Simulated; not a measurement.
# CsHgN3O6Sb, PBE: a self-consistent calculation at fixed positions

Program: an electronic-structure code (development build), plane waves with its own PAW datasets. The cell is a crystal's, with a point defect. It was generated, and needn't be a real material.

## Input

Lengths are in Å, energies in eV and positions fractional. Keys for the starting density, mixing and convergence are left out.

```yaml
crystal:
  lattice:
    - [5.949564, -0.114625, 0.07758]
    - [-0.114625, 5.926156, -0.006376]
    - [0.07758, -0.006376, 5.821]
  atoms:
    - { symbol: Cs, position: [0.011416, 0.012641, 0.004202] }
    - { symbol: Hg, position: [0.523629, 0.492941, 0.508847] }
    - { symbol: "N", position: [0.998755, 0.469119, 0.474061] }
    - { symbol: "N", position: [0.508823, 0.989299, 0.508808] }
    - { symbol: "N", position: [0.502255, 0.508522, 0.988763] }
    - { symbol: O, position: [0.993111, 0.226563, 0.49496] }
    - { symbol: O, position: [0.99576, 0.770831, 0.496204] }
    - { symbol: O, position: [0.514042, 0.000675, 0.223527] }
    - { symbol: O, position: [0.489904, 0.017697, 0.776251] }
    - { symbol: O, position: [0.251927, 0.495754, 0.98764] }
    - { symbol: O, position: [0.749687, 0.499406, 0.980862] }
    - { symbol: Sb, position: [0.209236, 0.57716, 0.672025] }
kpoints:
  mp_grid: { grid: [3, 3, 3], shift: [0.5, 0.5, 0.0] }
magnetization:
  spin_polarized: false
scf:
  occupations: { method: fermi_dirac }
  lower_state_search: "off"
hamiltonian:
  pseudopotentials: { kind: paw }
  xc: pbe
total_charge: 1
basis:
  ecutwfc: 420
```

## Result

- Free energy: -30500.7422 eV per cell, -2541.7285 eV per atom (its zero depends on the PAW datasets)
- Energy extrapolated to zero smearing: -30500.4992 eV per cell
- Valence electrons: 94
- k-points at the start of the run: 14
- Spin: not polarised

Electrons near each atom are the smooth valence density's integral over a sphere (radii in Å: Cs 1.40, Hg 1.40, N 1.02, O 0.95, Sb 1.40). The spheres may overlap, only waves up to 11 Å⁻¹ are summed, and the values aren't ionic charges.

| Atom | Electrons |
|---|---|
| Cs 1 | 6.66 |
| Hg 2 | 18.71 |
| N 3 | 5.03 |
| N 4 | 4.40 |
| N 5 | 4.79 |
| O 6 | 5.52 |
| O 7 | 5.43 |
| O 8 | 5.25 |
| O 9 | 5.34 |
| O 10 | 5.63 |
| O 11 | 5.42 |
| Sb 12 | 14.22 |

Long-wave Fourier components of the smooth valence density, as its integral over the cell times exp(-iG·r), in electrons:

| h k l | d, Å | Re | Im |
|---|---|---|---|
| 1 0 0 | 5.945 | -11.7 | -9.14 |
| 0 1 0 | 5.923 | -24.6 | 3.54 |
| 0 0 1 | 5.819 | -19.3 | 12.3 |
| 1 -1 0 | 4.279 | 0.45 | 6.24 |
| 1 0 1 | 4.214 | 12.5 | 1.87 |
| 0 1 -1 | 4.154 | 15.0 | 8.14 |
| 0 1 1 | 4.148 | 6.87 | -11.7 |
| 1 1 0 | 4.117 | 9.94 | 8.00 |
| 1 0 -1 | 4.105 | -6.79 | 1.94 |
| 1 -1 1 | 3.481 | -3.60 | -6.21 |
| 1 -1 -1 | 3.415 | 5.66 | 2.42 |
| 1 1 1 | 3.389 | -11.5 | 0.02 |
| 1 1 -1 | 3.334 | 4.12 | -6.32 |
| 2 0 0 | 2.972 | 25.0 | -7.98 |

This state isn't known to be the ground state.
